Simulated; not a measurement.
# Sn2LaNi2, PBE: a self-consistent calculation at fixed positions

Program: an electronic-structure code (development build), plane waves with its own PAW datasets. The cell is strained, with displaced atoms. It was generated, and needn't be a real material.

## Input

Lengths are in Å, energies in eV and positions fractional. Keys for the starting density, mixing and convergence are left out.

```yaml
crystal:
  lattice:
    - [0.06119, 4.525012, -0.062437]
    - [4.51508, 0.06119, 0.066065]
    - [2.212681, 2.364412, -5.118058]
  atoms:
    - { symbol: Sn, position: [0.348727, 0.361479, 0.289489] }
    - { symbol: Sn, position: [0.556378, 0.641978, 0.743676] }
    - { symbol: La, position: [0.000156, 0.97543, 0.000799] }
    - { symbol: Ni, position: [0.788582, 0.292652, 0.513878] }
    - { symbol: Ni, position: [0.247863, 0.708725, 0.559686] }
kpoints:
  mp_grid: { grid: [5, 4, 4], shift: [0.0, 0.0, 0.5] }
magnetization:
  spin_polarized: false
scf:
  occupations: { method: methfessel_paxton, width: 0.0533 }
  lower_state_search: "off"
hamiltonian:
  pseudopotentials: { kind: paw }
  xc: pbe
basis:
  ecutwfc: 420
```

## Result

- Free energy: -29978.6137 eV per cell, -5995.7227 eV per atom (its zero depends on the PAW datasets)
- Energy extrapolated to zero smearing: -29978.6136 eV per cell
- Valence electrons: 75
- k-points at the start of the run: 40
- Spin: not polarised

Electrons near each atom are the smooth valence density's integral over a sphere (radii in Å: Sn 1.40, La 1.40, Ni 1.38). The spheres may overlap, only waves up to 11 Å⁻¹ are summed, and the values aren't ionic charges.

| Atom | Electrons |
|---|---|
| Sn 1 | 12.49 |
| Sn 2 | 12.79 |
| La 3 | 8.20 |
| Ni 4 | 17.74 |
| Ni 5 | 17.98 |

Long-wave Fourier components of the smooth valence density, as its integral over the cell times exp(-iG·r), in electrons:

| h k l | d, Å | Re | Im |
|---|---|---|---|
| 0 0 1 | 5.117 | -27.1 | 7.69 |
| 1 0 1 | 4.181 | -3.13 | -2.13 |
| 0 1 0 | 4.175 | -15.1 | 1.15 |
| 1 0 0 | 4.094 | -5.48 | -5.24 |
| 0 1 1 | 4.084 | -4.02 | 1.64 |
| 1 1 1 | 3.239 | -4.52 | 13.3 |
| 1 -1 0 | 3.151 | -7.58 | 7.46 |
| 1 0 2 | 2.761 | 14.0 | 3.55 |
| 0 1 -1 | 2.761 | 26.4 | 4.08 |
| 1 1 0 | 2.739 | 27.7 | -2.27 |
| 1 1 2 | 2.736 | 20.1 | -14.2 |
| 1 -1 1 | 2.733 | 21.4 | -10.1 |
| 1 0 -1 | 2.687 | 5.96 | 3.36 |
| 0 1 2 | 2.683 | 15.6 | -2.45 |

This state isn't known to be the ground state.
